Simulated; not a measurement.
# Ag2Sc2O4, a composed functional: a self-consistent calculation at fixed positions

Program: an electronic-structure code (development build), plane waves with its own PAW datasets. The cell is disordered. It was generated, and needn't be a real material.

## Input

Lengths are in Å, energies in eV and positions fractional. Keys for the starting density, mixing and convergence are left out.

```yaml
crystal:
  lattice:
    - [4.762446, 0.550812, -0.280668]
    - [0.354304, 5.615293, -0.644221]
    - [-0.756643, -0.222702, 4.897731]
  atoms:
    - { symbol: Ag, position: [0.695273, 0.943234, 0.913446] }
    - { symbol: Ag, position: [0.241288, 0.026444, 0.186824] }
    - { symbol: Sc, position: [0.732023, 0.648553, 0.369029] }
    - { symbol: Sc, position: [0.346444, 0.456258, 0.706849] }
    - { symbol: O, position: [0.835847, 0.212182, 0.326767] }
    - { symbol: O, position: [0.642128, 0.092146, 0.510611] }
    - { symbol: O, position: [0.078628, 0.658792, 0.074128] }
    - { symbol: O, position: [0.333169, 0.410489, 0.195748] }
kpoints:
  mp_grid: { grid: [4, 3, 4], shift: [0.5, 0.0, 0.5] }
magnetization:
  spin_polarized: false
scf:
  occupations: { method: fermi_dirac }
  lower_state_search: "off"
hamiltonian:
  pseudopotentials: { kind: paw }
  xc: { exchange: r2scan, correlation: pbesol }
basis:
  ecutwfc: 500
```

## Result

- Free energy: -21785.9182 eV per cell, -2723.2398 eV per atom (its zero depends on the PAW datasets)
- Energy extrapolated to zero smearing: -21785.8234 eV per cell
- Valence electrons: 84
- k-points at the start of the run: 24
- Spin: not polarised

Electrons near each atom are the smooth valence density's integral over a sphere (radii in Å: Ag 1.40, Sc 1.40, O 0.95). The spheres may overlap, only waves up to 11 Å⁻¹ are summed, and the values aren't ionic charges.

| Atom | Electrons |
|---|---|
| Ag 1 | 18.11 |
| Ag 2 | 18.11 |
| Sc 3 | 9.29 |
| Sc 4 | 9.19 |
| O 5 | 5.51 |
| O 6 | 5.53 |
| O 7 | 5.51 |
| O 8 | 5.52 |

Long-wave Fourier components of the smooth valence density, as the integral over the cell of the density times exp(-iG·r), in electrons:

| h k l | d, Å | Re | Im |
|---|---|---|---|
| 0 1 0 | 5.519 | 16.5 | 1.16 |
| 0 0 1 | 4.803 | 10.7 | -16.4 |
| 1 0 0 | 4.636 | -8.66 | 2.11 |
| 0 1 -1 | 3.887 | 17.2 | 13.2 |
| 1 1 0 | 3.851 | -10.5 | 12.0 |
| 1 0 -1 | 3.705 | 13.6 | 2.05 |
| 1 1 -1 | 3.455 | 15.4 | 8.05 |
| 0 1 1 | 3.406 | 9.29 | 2.59 |
| 1 -1 0 | 3.310 | 6.34 | 5.87 |
| 1 0 1 | 3.059 | -7.48 | -13.6 |
| 1 -1 -1 | 2.800 | 19.2 | 4.09 |
| 0 2 0 | 2.760 | 21.5 | -4.28 |
| 1 1 1 | 2.694 | -25.3 | 4.77 |
| 1 -1 1 | 2.657 | -18.8 | 1.54 |

This state isn't known to be the ground state.
